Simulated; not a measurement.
# Li, r2SCAN: a self-consistent calculation at fixed positions

Program: an electronic-structure code (development build), plane waves with its own PAW datasets. The cell is a known structure type with other elements put in, at an estimated volume. It was generated, and needn't be a real material.

## Input

Lengths are in Å, energies in eV and positions fractional. Keys for the starting density, mixing and convergence are left out.

```yaml
crystal:
  lattice:
    - [-1.782699, 1.782699, 1.782699]
    - [1.782699, -1.782699, 1.782699]
    - [1.782699, 1.782699, -1.782699]
  atoms:
    - { symbol: Li, position: [0.0, 0.0, 0.0] }
kpoints:
  mp_grid: { grid: [7, 7, 7], shift: [0.0, 0.0, 0.0] }
magnetization:
  spin_polarized: false
scf:
  occupations: { method: gaussian, width: 0.019 }
  lower_state_search: "off"
hamiltonian:
  pseudopotentials: { kind: paw }
  xc: r2scan
basis:
  ecutwfc: 500
```

## Result

- Free energy: -205.1295 eV per cell, -205.1295 eV per atom (its zero depends on the PAW datasets)
- Energy extrapolated to zero smearing: -205.1292 eV per cell
- Valence electrons: 3
- k-points at the start of the run: 20
- Spin: not polarised

Electrons near each atom are the smooth valence density's integral over a sphere (radii in Å: Li 1.40). The spheres may overlap, only waves up to 11 Å⁻¹ are summed, and the values aren't ionic charges.

| Atom | Electrons |
|---|---|
| Li 1 | 2.44 |

Long-wave Fourier components of the smooth valence density, as its integral over the cell times exp(-iG·r), in electrons:

| h k l | d, Å | Re | Im |
|---|---|---|---|
| 1 0 0 | 2.521 | 1.65 | 0.00 |
| 0 0 1 | 2.521 | 1.65 | 0.00 |
| 0 1 0 | 2.521 | 1.65 | 0.00 |
| 0 1 -1 | 2.521 | 1.65 | 0.00 |
| 1 0 -1 | 2.521 | 1.65 | 0.00 |
| 1 -1 0 | 2.521 | 1.65 | 0.00 |
| 1 1 -1 | 1.783 | 1.41 | 0.00 |
| 1 -1 1 | 1.783 | 1.41 | 0.00 |
| 1 -1 -1 | 1.783 | 1.41 | 0.00 |
| 1 1 0 | 1.456 | 1.21 | 0.00 |
| 0 1 1 | 1.456 | 1.21 | 0.00 |
| 0 1 -2 | 1.456 | 1.21 | 0.00 |
| 0 2 -1 | 1.456 | 1.21 | 0.00 |
| 1 0 1 | 1.456 | 1.21 | 0.00 |

This state isn't known to be the ground state.
